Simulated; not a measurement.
# CsNi2Tl2, PBEsol: a self-consistent calculation at fixed positions

Program: an electronic-structure code (development build), plane waves with its own PAW datasets. The cell is a known structure type with other elements put in, at an estimated volume. It was generated, and needn't be a real material.

## Input

Lengths are in Å, energies in eV and positions fractional. Keys for the starting density, mixing and convergence are left out.

```yaml
crystal:
  lattice:
    - [0.0, 4.098599, 0.0]
    - [4.098599, 0.0, 0.0]
    - [2.0493, 2.0493, -7.464548]
  atoms:
    - { symbol: Cs, position: [0.0, 0.0, 0.0] }
    - { symbol: Ni, position: [0.75, 0.25, 0.5] }
    - { symbol: Ni, position: [0.25, 0.75, 0.5] }
    - { symbol: Tl, position: [0.37, 0.37, 0.26] }
    - { symbol: Tl, position: [0.63, 0.63, 0.74] }
kpoints:
  mp_grid: { grid: [5, 5, 3], shift: [0.5, 0.5, 0.5] }
magnetization:
  spin_polarized: false
scf:
  occupations: { method: fermi_dirac }
  lower_state_search: "off"
hamiltonian:
  pseudopotentials: { kind: paw }
  xc: pbesol
basis:
  ecutwfc: 420
```

## Result

- Free energy: -39785.3129 eV per cell, -7957.0626 eV per atom (its zero depends on the PAW datasets)
- Energy extrapolated to zero smearing: -39785.2496 eV per cell
- Valence electrons: 71
- k-points at the start of the run: 24
- Spin: not polarised

Electrons near each atom are the smooth valence density's integral over a sphere (radii in Å: Cs 1.40, Ni 1.38, Tl 1.40). The spheres may overlap, only waves up to 11 Å⁻¹ are summed, and the values aren't ionic charges.

| Atom | Electrons |
|---|---|
| Cs 1 | 6.76 |
| Ni 2 | 17.32 |
| Ni 3 | 17.32 |
| Tl 4 | 11.40 |
| Tl 5 | 11.40 |

Long-wave Fourier components of the smooth valence density, as its integral over the cell times exp(-iG·r), in electrons:

| h k l | d, Å | Re | Im |
|---|---|---|---|
| 0 0 1 | 7.465 | -28.4 | 0.00 |
| 0 1 0 | 3.952 | -7.49 | 0.00 |
| 0 1 1 | 3.952 | -7.49 | 0.00 |
| 1 0 0 | 3.952 | -7.49 | 0.00 |
| 1 0 1 | 3.952 | -7.49 | 0.00 |
| 0 0 2 | 3.732 | 17.3 | 0.00 |
| 0 1 2 | 3.164 | 14.4 | 0.00 |
| 1 0 2 | 3.164 | 14.4 | 0.00 |
| 0 1 -1 | 3.164 | 14.4 | 0.00 |
| 1 0 -1 | 3.164 | 14.4 | 0.00 |
| 1 -1 0 | 2.898 | -10.6 | 0.00 |
| 1 1 1 | 2.898 | -10.6 | 0.00 |
| 1 1 0 | 2.702 | 27.4 | 0.00 |
| 1 1 2 | 2.702 | 27.4 | 0.00 |

This state isn't known to be the ground state.
